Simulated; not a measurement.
# Y2S10Na2, PBE: a self-consistent calculation at fixed positions

Program: an electronic-structure code (development build), plane waves with its own PAW datasets. The cell is a known structure type with other elements put in, then strained and with its atoms displaced. It was generated, and needn't be a real material.

## Input

Lengths are in Å, energies in eV and positions fractional. Keys for the starting density, mixing and convergence are left out.

```yaml
crystal:
  lattice:
    - [6.328128, 0.000785, -0.009573]
    - [0.000811, 6.623154, 0.086547]
    - [-2.641949, 0.106372, 7.902042]
  atoms:
    - { symbol: "Y", position: [0.227949, 0.491125, 0.544508] }
    - { symbol: "Y", position: [0.756491, 0.985992, 0.443644] }
    - { symbol: S, position: [0.763218, 0.507797, 0.67371] }
    - { symbol: S, position: [0.218879, 0.022187, 0.331445] }
    - { symbol: Na, position: [0.271485, 0.493848, 0.062947] }
    - { symbol: Na, position: [0.730314, 0.002281, 0.930214] }
    - { symbol: S, position: [0.574139, 0.518261, 0.845758] }
    - { symbol: S, position: [0.424661, 0.018688, 0.168978] }
    - { symbol: S, position: [0.03045, 0.758579, 0.724901] }
    - { symbol: S, position: [0.968858, 0.234992, 0.275898] }
    - { symbol: S, position: [0.975629, 0.249846, 0.693638] }
    - { symbol: S, position: [0.007039, 0.749533, 0.291841] }
    - { symbol: S, position: [0.567189, 0.576923, 0.433928] }
    - { symbol: S, position: [0.429002, 0.081183, 0.572689] }
kpoints:
  mp_grid: { grid: [3, 3, 3], shift: [0.5, 0.5, 0.0] }
magnetization:
  spin_polarized: false
scf:
  occupations: { method: fermi_dirac }
  lower_state_search: "off"
hamiltonian:
  pseudopotentials: { kind: paw }
  xc: pbe
basis:
  ecutwfc: 420
```

## Result

- Free energy: -19699.6533 eV per cell, -1407.1181 eV per atom (its zero depends on the PAW datasets)
- Energy extrapolated to zero smearing: -19699.6237 eV per cell
- Valence electrons: 100
- k-points at the start of the run: 14
- Spin: not polarised

Electrons near each atom are the smooth valence density's integral over a sphere (radii in Å: Y 1.40, S 1.32, Na 1.40). The spheres may overlap, only waves up to 11 Å⁻¹ are summed, and the values aren't ionic charges.

| Atom | Electrons |
|---|---|
| Y 1 | 8.87 |
| Y 2 | 8.93 |
| S 3 | 5.70 |
| S 4 | 5.79 |
| Na 5 | 8.11 |
| Na 6 | 8.11 |
| S 7 | 5.36 |
| S 8 | 5.41 |
| S 9 | 5.29 |
| S 10 | 5.49 |
| S 11 | 5.42 |
| S 12 | 5.39 |
| S 13 | 5.53 |
| S 14 | 5.48 |

Long-wave Fourier components of the smooth valence density, as its integral over the cell times exp(-iG·r), in electrons:

| h k l | d, Å | Re | Im |
|---|---|---|---|
| 0 0 1 | 7.896 | -16.8 | -0.41 |
| 0 1 0 | 6.621 | 0.65 | -0.61 |
| 1 0 0 | 5.998 | 2.53 | 0.58 |
| 1 0 -1 | 5.737 | 5.09 | 0.40 |
| 0 1 1 | 5.141 | -0.17 | -10.8 |
| 0 1 -1 | 5.008 | -0.61 | 10.7 |
| 1 1 0 | 4.465 | -1.16 | 15.3 |
| 1 -1 0 | 4.426 | 2.10 | 14.9 |
| 1 -1 -1 | 4.360 | -2.69 | 3.26 |
| 1 1 -1 | 4.313 | 3.03 | 2.31 |
| 1 0 1 | 4.178 | -13.1 | -0.19 |
| 0 0 2 | 3.948 | 5.01 | 0.97 |
| 1 0 -2 | 3.921 | 3.09 | -0.55 |
| 1 1 1 | 3.566 | 1.74 | 6.56 |

This state isn't known to be the ground state.
